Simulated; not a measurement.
# Tb2As4Cu2, PBE: a self-consistent calculation at fixed positions

Program: an electronic-structure code (development build), plane waves with its own PAW datasets. The cell matches entry 8100825 of the Crystallography Open Database, at 0.989 times its volume per atom.

## Input

Lengths are in Å, energies in eV and positions fractional. Keys for the starting density, mixing and convergence are left out.

```yaml
crystal:
  lattice:
    - [3.886107, 0.0, 0.0]
    - [0.0, 3.886107, 0.0]
    - [0.0, 0.0, 9.863201]
  atoms:
    - { symbol: Tb, position: [0.25, 0.25, 0.23803] }
    - { symbol: Tb, position: [0.75, 0.75, 0.76197] }
    - { symbol: As, position: [0.75, 0.25, 0.0] }
    - { symbol: As, position: [0.25, 0.75, 0.0] }
    - { symbol: As, position: [0.75, 0.75, 0.34006] }
    - { symbol: As, position: [0.25, 0.25, 0.65994] }
    - { symbol: Cu, position: [0.75, 0.25, 0.5] }
    - { symbol: Cu, position: [0.25, 0.75, 0.5] }
kpoints:
  mp_grid: { grid: [5, 5, 2], shift: [0.5, 0.5, 0.0] }
magnetization:
  spin_polarized: false
scf:
  occupations: { method: fermi_dirac }
  lower_state_search: "off"
hamiltonian:
  pseudopotentials: { kind: paw }
  xc: pbe
basis:
  ecutwfc: 420
```

## Result

- Free energy: -52558.6003 eV per cell, -6569.8250 eV per atom (its zero depends on the PAW datasets)
- Energy extrapolated to zero smearing: -52557.8210 eV per cell
- Valence electrons: 136
- k-points at the start of the run: 12
- Spin: not polarised

Electrons near each atom are the smooth valence density's integral over a sphere (radii in Å: Tb 1.40, As 1.40, Cu 1.40). The spheres may overlap, only waves up to 11 Å⁻¹ are summed, and the values aren't ionic charges.

| Atom | Electrons |
|---|---|
| Tb 1 | 16.91 |
| Tb 2 | 16.91 |
| As 3 | 14.03 |
| As 4 | 14.03 |
| As 5 | 14.31 |
| As 6 | 14.31 |
| Cu 7 | 18.71 |
| Cu 8 | 18.71 |

Long-wave Fourier components of the smooth valence density, as its integral over the cell times exp(-iG·r), in electrons:

| h k l | d, Å | Re | Im |
|---|---|---|---|
| 0 0 1 | 9.863 | -20.9 | 0.00 |
| 0 0 2 | 4.932 | 18.2 | 0.00 |
| 0 1 1 | 3.616 | -7.35 | 0.00 |
| 0 1 -1 | 3.616 | 7.35 | 0.00 |
| 1 0 1 | 3.616 | -7.35 | 0.00 |
| 1 0 -1 | 3.616 | 7.35 | 0.00 |
| 0 0 3 | 3.288 | 6.46 | 0.00 |
| 0 1 2 | 3.052 | -22.0 | 0.00 |
| 0 1 -2 | 3.052 | 22.0 | 0.00 |
| 1 0 2 | 3.052 | -22.0 | 0.00 |
| 1 0 -2 | 3.052 | 22.0 | 0.00 |
| 1 1 0 | 2.748 | 6.32 | 0.00 |
| 1 -1 0 | 2.748 | -6.32 | 0.00 |
| 1 1 1 | 2.647 | -0.68 | 0.00 |

This state isn't known to be the ground state.
